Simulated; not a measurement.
# F4Sn, r2SCAN: a self-consistent calculation at fixed positions

Program: an electronic-structure code (development build), plane waves with its own PAW datasets. The cell is a known structure type with other elements put in, at an estimated volume, with no exact symmetry. It was generated, and needn't be a real material.

## Input

Lengths are in Å, energies in eV and positions fractional. Keys for the starting density, mixing and convergence are left out.

```yaml
crystal:
  lattice:
    - [-2.91307696, 2.8434167, 2.92893566]
    - [2.83787296, -2.83964392, 2.84995986]
    - [2.94511796, 2.8716859, -2.92516288]
  atoms:
    - { symbol: F, position: [0.339789, 0.331685, 0.353276] }
    - { symbol: F, position: [0.645135, 0.007701, 0.984644] }
    - { symbol: F, position: [0.97745, 0.992864, 0.630885] }
    - { symbol: F, position: [0.009968, 0.644907, 0.996098] }
    - { symbol: Sn, position: [0.995353, 0.996549, 0.985206] }
kpoints:
  mp_grid: { grid: [5, 5, 5], shift: [0.0, 0.5, 0.5] }
magnetization:
  spin_polarized: false
scf:
  occupations: { method: fermi_dirac }
  lower_state_search: "off"
hamiltonian:
  pseudopotentials: { kind: paw }
  xc: r2scan
basis:
  ecutwfc: 500
```

## Result

- Free energy: -9276.7999 eV per cell, -1855.3600 eV per atom (its zero depends on the PAW datasets)
- Energy extrapolated to zero smearing: -9276.7999 eV per cell
- Valence electrons: 42
- k-points at the start of the run: 63
- Spin: not polarised

Electrons near each atom are the smooth valence density's integral over a sphere (radii in Å: F 0.96, Sn 1.40). The spheres may overlap, only waves up to 11 Å⁻¹ are summed, and the values aren't ionic charges.

| Atom | Electrons |
|---|---|
| F 1 | 6.86 |
| F 2 | 6.83 |
| F 3 | 6.84 |
| F 4 | 6.83 |
| Sn 5 | 14.24 |

Long-wave Fourier components of the smooth valence density, as its integral over the cell times exp(-iG·r), in electrons:

| h k l | d, Å | Re | Im |
|---|---|---|---|
| 1 0 -1 | 4.141 | 15.3 | -0.47 |
| 0 0 1 | 4.087 | 14.1 | 1.25 |
| 1 0 0 | 4.066 | 14.9 | 0.44 |
| 0 1 -1 | 4.060 | 14.2 | -0.47 |
| 1 -1 0 | 4.042 | 13.9 | 0.42 |
| 0 1 0 | 4.034 | 15.2 | -0.32 |
| 1 -1 -1 | 2.891 | -5.24 | -0.03 |
| 1 1 -1 | 2.889 | -2.81 | -0.57 |
| 1 -1 1 | 2.857 | -7.04 | -0.15 |
| 1 0 -2 | 2.385 | 4.93 | 10.9 |
| 1 1 -2 | 2.378 | 5.57 | 13.2 |
| 2 0 -1 | 2.372 | 5.34 | -13.9 |
| 2 -1 -1 | 2.368 | 4.15 | -12.2 |
| 0 1 -2 | 2.360 | 4.44 | 9.79 |

This state isn't known to be the ground state.
